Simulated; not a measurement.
# In2Co2O5F, a composed functional: a self-consistent calculation at fixed positions

Program: an electronic-structure code (development build), plane waves with its own PAW datasets. The cell is a crystal's, with a point defect. It was generated, and needn't be a real material.

## Input

Lengths are in Å, energies in eV and positions fractional. Keys for the starting density, mixing and convergence are left out.

```yaml
crystal:
  lattice:
    - [3.163586, 0.026032, -0.061737]
    - [-1.559249, 2.842902, 0.008979]
    - [-0.225925, -0.092496, 12.368719]
  atoms:
    - { symbol: In, position: [0.011302, 0.014755, 0.999444] }
    - { symbol: In, position: [0.02466, 0.046349, 0.49565] }
    - { symbol: Co, position: [0.664181, 0.333085, 0.253707] }
    - { symbol: Co, position: [0.353336, 0.663439, 0.747901] }
    - { symbol: O, position: [0.711196, 0.405021, 0.079762] }
    - { symbol: O, position: [0.317305, 0.713421, 0.588983] }
    - { symbol: F, position: [0.731176, 0.367742, 0.409379] }
    - { symbol: O, position: [0.43822, 0.722371, 0.926848] }
    - { symbol: O, position: [0.033896, 0.055165, 0.254013] }
    - { symbol: O, position: [0.001123, 0.01799, 0.742385] }
kpoints:
  mp_grid: { grid: [6, 6, 2], shift: [0.0, 0.5, 0.5] }
magnetization:
  spin_polarized: false
scf:
  occupations: { method: methfessel_paxton, width: 0.0992 }
  lower_state_search: "off"
hamiltonian:
  pseudopotentials: { kind: paw }
  xc: { exchange: rpbe, correlation: pbe }
basis:
  ecutwfc: 420
```

## Result

- Free energy: -25123.7092 eV per cell, -2512.3709 eV per atom (its zero depends on the PAW datasets)
- Energy extrapolated to zero smearing: -25123.7085 eV per cell
- Valence electrons: 97
- k-points at the start of the run: 36
- Spin: not polarised

Electrons near each atom are the smooth valence density's integral over a sphere (radii in Å: In 1.40, Co 1.39, O 0.95, F 0.96). The spheres may overlap, only waves up to 11 Å⁻¹ are summed, and the values aren't ionic charges.

| Atom | Electrons |
|---|---|
| In 1 | 12.28 |
| In 2 | 11.76 |
| Co 3 | 17.60 |
| Co 4 | 17.32 |
| O 5 | 5.72 |
| O 6 | 5.69 |
| F 7 | 6.83 |
| O 8 | 5.81 |
| O 9 | 5.75 |
| O 10 | 5.69 |

Long-wave Fourier components of the smooth valence density, as its integral over the cell times exp(-iG·r), in electrons:

| h k l | d, Å | Re | Im |
|---|---|---|---|
| 0 0 1 | 12.361 | -1.27 | -1.08 |
| 0 0 2 | 6.181 | -8.55 | 1.28 |
| 0 0 3 | 4.120 | 5.47 | -1.50 |
| 0 0 4 | 3.090 | 40.0 | 1.62 |
| 0 1 0 | 2.855 | 1.23 | -2.67 |
| 0 1 -1 | 2.791 | 29.3 | 0.34 |
| 1 0 0 | 2.785 | 1.62 | 2.03 |
| 0 1 1 | 2.773 | -28.7 | 5.48 |
| 1 -1 0 | 2.748 | 2.93 | 1.59 |
| 1 0 -1 | 2.740 | -28.8 | 4.57 |
| 1 -1 -1 | 2.697 | 31.8 | -0.99 |
| 1 0 1 | 2.693 | 23.6 | -1.43 |
| 1 -1 1 | 2.668 | -24.6 | 2.23 |
| 0 1 -2 | 2.607 | 10.2 | 0.66 |

This state isn't known to be the ground state.
